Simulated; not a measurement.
# O3BaCr, a composed functional: a self-consistent calculation at fixed positions

Program: an electronic-structure code (development build), plane waves with its own PAW datasets. The cell is a known structure type with other elements put in, at an estimated volume. It was generated, and needn't be a real material.

## Input

Lengths are in Å, energies in eV and positions fractional. Keys for the starting density, mixing and convergence are left out.

```yaml
crystal:
  lattice:
    - [4.156498, 0.0, 0.0]
    - [0.0, 4.156498, 0.0]
    - [0.0, 0.0, 4.156498]
  atoms:
    - { symbol: O, position: [0.0, 0.5, 0.5] }
    - { symbol: O, position: [0.5, 0.0, 0.5] }
    - { symbol: O, position: [0.5, 0.5, 0.0] }
    - { symbol: Ba, position: [0.0, 0.0, 0.0] }
    - { symbol: Cr, position: [0.5, 0.5, 0.5], spin: 3.0 }
kpoints:
  mp_grid: { grid: [3, 3, 3], shift: [0, 0, 0] }
magnetization:
  spin_polarized: true
scf:
  occupations: { method: fermi_dirac }
hamiltonian:
  pseudopotentials: { kind: paw }
  xc: { exchange: pbesol, correlation: pbesol, exx: { coeff: 0.232 } }
basis:
  ecutwfc: 420
```

## Result

The hybrid ran on the mesh above. Its free energy and density were then corrected to a 4×4×4 mesh, by adding the change that a PBEsol run showed between the two meshes.

- Free energy: -10935.1240 eV per cell, -2187.0248 eV per atom (its zero depends on the PAW datasets)
- Valence electrons: 42
- Spin: collinear
- Total spin moment of the cell: about 2.0 μB

Electrons near each atom are the smooth valence density's integral over a sphere (radii in Å: O 0.95, Ba 1.40, Cr 1.40). The spheres may overlap, only waves up to 11 Å⁻¹ are summed, and the values aren't ionic charges. The spin moments are the program's own, from other spheres that don't overlap.

| Atom | Electrons | Spin moment, μB |
|---|---|---|
| O 1 | 5.59 | -0.11 |
| O 2 | 5.59 | -0.11 |
| O 3 | 5.59 | -0.11 |
| Ba 4 | 7.33 | 0.00 |
| Cr 5 | 13.29 | 2.06 |

Long-wave Fourier components of the smooth valence density, as the integral over the cell of the density times exp(-iG·r), in electrons:

| h k l | d, Å | Re | Im |
|---|---|---|---|
| 0 0 1 | 4.157 | -10.6 | 0.00 |
| 0 1 0 | 4.157 | -10.6 | 0.00 |
| 1 0 0 | 4.157 | -10.6 | 0.00 |
| 0 1 1 | 2.939 | 7.83 | 0.00 |
| 0 1 -1 | 2.939 | 7.77 | 0.00 |
| 1 0 1 | 2.939 | 7.77 | 0.00 |
| 1 0 -1 | 2.939 | 7.83 | 0.00 |
| 1 1 0 | 2.939 | 7.77 | 0.00 |
| 1 -1 0 | 2.939 | 7.83 | 0.00 |
| 1 1 1 | 2.400 | 5.47 | 0.00 |
| 1 1 -1 | 2.400 | 5.47 | 0.00 |
| 1 -1 1 | 2.400 | 5.47 | 0.00 |
| 1 -1 -1 | 2.400 | 5.51 | 0.00 |
| 0 0 2 | 2.078 | 17.3 | 0.00 |

This state isn't known to be the ground state. The atoms' spin moments are those before the correction to the finer mesh. A hybrid can settle in a wrong state on a partly filled d or f shell, so these values are doubtful.
